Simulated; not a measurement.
# Ho2N2, PBE +U: a self-consistent calculation at fixed positions

Program: an electronic-structure code (development build), plane waves with its own PAW datasets. The cell is a known structure type with other elements put in, at an estimated volume. It was generated, and needn't be a real material.

## Input

Lengths are in Å, energies in eV and positions fractional. Keys for the starting density, mixing and convergence are left out.

```yaml
crystal:
  lattice:
    - [2.46668266, 2.46668266, 0.0]
    - [-2.46668266, 2.46668266, 0.0]
    - [0.0, 0.0, 4.93336531]
  atoms:
    - { symbol: Ho, position: [0.0, 0.0, 0.0], spin: 4.0 }
    - { symbol: Ho, position: [0.5, 0.5, 0.5], spin: -4.0 }
    - { symbol: "N", position: [0.0, 0.0, 0.5] }
    - { symbol: "N", position: [0.5, 0.5, 0.0] }
kpoints:
  mp_grid: { grid: [5, 5, 4], shift: [0.5, 0.5, 0.5] }
magnetization:
  spin_polarized: true
scf:
  occupations: { method: fermi_dirac, width: 0.0207 }
hamiltonian:
  pseudopotentials: { kind: paw }
  xc: pbe
  hubbard:
    sites: [{ species: Ho, l: f, u_eff: 2.72 }]
    projectors: all-electron-ortho-atomic
basis:
  ecutwfc: 420
```

## Result

- Free energy: -23412.1556 eV per cell, -5853.0389 eV per atom (its zero depends on the PAW datasets)
- Energy extrapolated to zero smearing: -23412.1556 eV per cell
- Valence electrons: 52
- k-points at the start of the run: 50 (the crystal's symmetry wasn't imposed)
- Spin: collinear
- Total spin moment of the cell: about 0.0 μB

Electrons near each atom are the smooth valence density's integral over a sphere (radii in Å: Ho 1.40, N 1.02). The spheres may overlap, only waves up to 11 Å⁻¹ are summed, and the values aren't ionic charges. The spin moments are the program's own, from other spheres that don't overlap.

| Atom | Electrons | Spin moment, μB |
|---|---|---|
| Ho 1 | 18.88 | 3.93 |
| Ho 2 | 18.88 | -3.93 |
| N 3 | 4.80 | 0.01 |
| N 4 | 4.80 | -0.01 |

Long-wave Fourier components of the smooth valence density, as its integral over the cell times exp(-iG·r), in electrons:

| h k l | d, Å | Re | Im |
|---|---|---|---|
| 0 1 1 | 2.848 | 19.2 | 0.00 |
| 0 1 -1 | 2.848 | 19.2 | 0.00 |
| 1 0 1 | 2.848 | 19.2 | 0.00 |
| 1 0 -1 | 2.848 | 19.2 | 0.00 |
| 1 1 0 | 2.467 | 28.8 | 0.00 |
| 1 -1 0 | 2.467 | 28.8 | 0.00 |
| 0 0 2 | 2.467 | 28.8 | 0.00 |
| 0 2 0 | 1.744 | 18.3 | 0.00 |
| 2 0 0 | 1.744 | 18.3 | 0.00 |
| 1 1 2 | 1.744 | 18.3 | 0.00 |
| 1 1 -2 | 1.744 | 18.3 | 0.00 |
| 1 -1 2 | 1.744 | 18.3 | 0.00 |
| 1 -1 -2 | 1.744 | 18.3 | 0.00 |
| 1 2 1 | 1.488 | 9.78 | 0.00 |

This state isn't known to be the ground state. An open f shell has many self-consistent states, and a run often ends in a higher one.
